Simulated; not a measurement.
# Eu2N4V8, PBE: a self-consistent calculation at fixed positions

Program: an electronic-structure code (development build), plane waves with its own PAW datasets. The cell is disordered. It was generated, and needn't be a real material.

## Input

Lengths are in Å, energies in eV and positions fractional. Keys for the starting density, mixing and convergence are left out.

```yaml
crystal:
  lattice:
    - [5.142358, -0.582625, -0.100534]
    - [0.869603, 5.859817, -0.401914]
    - [1.145694, 0.633762, 7.54028]
  atoms:
    - { symbol: Eu, position: [0.715299, 0.860676, 0.902331] }
    - { symbol: Eu, position: [0.461586, 0.677676, 0.578604] }
    - { symbol: "N", position: [0.344608, 0.055996, 0.05843] }
    - { symbol: "N", position: [0.912488, 0.398858, 0.024721] }
    - { symbol: "N", position: [0.228705, 0.962358, 0.762566] }
    - { symbol: "N", position: [0.799277, 0.517595, 0.224647] }
    - { symbol: V, position: [0.813749, 0.873952, 0.285926] }
    - { symbol: V, position: [0.320246, 0.767814, 0.239088] }
    - { symbol: V, position: [0.135562, 0.31531, 0.756799] }
    - { symbol: V, position: [0.0321, 0.453963, 0.437199] }
    - { symbol: V, position: [0.405011, 0.134795, 0.405392] }
    - { symbol: V, position: [0.673533, 0.238643, 0.660699] }
    - { symbol: V, position: [0.206668, 0.663458, 0.936668] }
    - { symbol: V, position: [0.49279, 0.375929, 0.103569] }
kpoints:
  mp_grid: { grid: [4, 3, 3], shift: [0.5, 0.5, 0.5] }
magnetization:
  spin_polarized: false
scf:
  occupations: { method: fermi_dirac }
  lower_state_search: "off"
hamiltonian:
  pseudopotentials: { kind: paw }
  xc: pbe
basis:
  ecutwfc: 420
```

## Result

- Free energy: -42345.6389 eV per cell, -3024.6885 eV per atom (its zero depends on the PAW datasets)
- Energy extrapolated to zero smearing: -42344.7478 eV per cell
- Valence electrons: 158
- k-points at the start of the run: 18
- Spin: not polarised

Electrons near each atom are the smooth valence density's integral over a sphere (radii in Å: Eu 1.40, N 1.02, V 1.40). The spheres may overlap, only waves up to 11 Å⁻¹ are summed, and the values aren't ionic charges.

| Atom | Electrons |
|---|---|
| Eu 1 | 14.92 |
| Eu 2 | 15.02 |
| N 3 | 4.58 |
| N 4 | 4.60 |
| N 5 | 4.61 |
| N 6 | 4.66 |
| V 7 | 12.00 |
| V 8 | 12.32 |
| V 9 | 12.13 |
| V 10 | 12.08 |
| V 11 | 12.02 |
| V 12 | 12.01 |
| V 13 | 12.30 |
| V 14 | 12.19 |

Long-wave Fourier components of the smooth valence density, as its integral over the cell times exp(-iG·r), in electrons:

| h k l | d, Å | Re | Im |
|---|---|---|---|
| 0 0 1 | 7.593 | 0.95 | -1.77 |
| 0 1 0 | 5.931 | -8.44 | 8.75 |
| 1 0 0 | 5.136 | -17.5 | -9.47 |
| 0 1 1 | 4.750 | 12.5 | 10.1 |
| 0 1 -1 | 4.601 | -7.86 | 10.3 |
| 1 0 1 | 4.511 | 4.76 | 4.90 |
| 1 0 -1 | 4.037 | 2.56 | -2.83 |
| 1 1 0 | 3.945 | -9.97 | 5.01 |
| 1 -1 0 | 3.823 | -13.3 | 12.1 |
| 0 0 2 | 3.797 | -2.84 | 5.15 |
| 1 1 1 | 3.675 | 9.70 | 13.6 |
| 1 -1 1 | 3.511 | -11.5 | -4.03 |
| 1 1 -1 | 3.349 | 0.54 | 7.62 |
| 1 -1 -1 | 3.326 | 24.1 | -2.83 |

This state isn't known to be the ground state.
